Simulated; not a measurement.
# O3TiLa, PBE with spin-orbit coupling: a self-consistent calculation at fixed positions

Program: an electronic-structure code (development build), plane waves with its own PAW datasets. The cell is strained, with displaced atoms. It was generated, and needn't be a real material.

## Input

Lengths are in Å, energies in eV and positions fractional. Keys for the starting density, mixing and convergence are left out.

```yaml
crystal:
  lattice:
    - [4.057565, -0.076674, -0.011275]
    - [-0.076674, 3.870024, 0.00264]
    - [-0.011275, 0.00264, 4.001365]
  atoms:
    - { symbol: O, position: [0.543027, 0.527436, 0.995163] }
    - { symbol: O, position: [0.977122, 0.496011, 0.498076] }
    - { symbol: O, position: [0.510723, 0.983559, 0.560923] }
    - { symbol: Ti, position: [0.529343, 0.522144, 0.497567] }
    - { symbol: La, position: [0.036108, 0.01977, 0.996243] }
kpoints:
  mp_grid: { grid: [5, 5, 5], shift: [0.0, 0.0, 0.0] }
magnetization:
  noncollinear: true
  spin_orbit: true
scf:
  occupations: { method: fermi_dirac }
hamiltonian:
  pseudopotentials: { kind: paw_fr }
  xc: pbe
basis:
  ecutwfc: 420
```

## Result

- Free energy: -10465.2270 eV per cell, -2093.0454 eV per atom (its zero depends on the PAW datasets)
- Energy extrapolated to zero smearing: -10465.1823 eV per cell
- Valence electrons: 41
- k-points at the start of the run: 63
- Spin: spinor wavefunctions, with every site's spin moment under 0.01 μB

Electrons near each atom are the smooth valence density's integral over a sphere (radii in Å: O 0.95, Ti 1.40, La 1.40). The spheres may overlap, only waves up to 11 Å⁻¹ are summed, and the values aren't ionic charges.

| Atom | Electrons |
|---|---|
| O 1 | 5.71 |
| O 2 | 5.73 |
| O 3 | 5.76 |
| Ti 4 | 12.25 |
| La 5 | 8.14 |

Long-wave Fourier components of the smooth valence density, as the integral over the cell of the density times exp(-iG·r), in electrons:

| h k l | d, Å | Re | Im |
|---|---|---|---|
| 1 0 0 | 4.055 | -7.86 | 2.75 |
| 0 0 1 | 4.001 | -7.60 | 2.04 |
| 0 1 0 | 3.868 | -7.92 | 1.76 |
| 1 0 -1 | 2.856 | 6.08 | -0.23 |
| 1 -1 0 | 2.855 | 6.36 | -0.90 |
| 1 0 1 | 2.840 | 5.82 | -3.46 |
| 0 1 1 | 2.783 | 6.20 | 0.76 |
| 0 1 -1 | 2.779 | 6.51 | -2.68 |
| 1 1 0 | 2.746 | 5.02 | -6.06 |
| 1 -1 -1 | 2.329 | 7.44 | 0.75 |
| 1 -1 1 | 2.319 | 6.95 | -1.71 |
| 1 1 -1 | 2.267 | 6.69 | 1.48 |
| 1 1 1 | 2.261 | 6.82 | -0.97 |
| 2 0 0 | 2.028 | 14.6 | -3.54 |

This state isn't known to be the ground state.
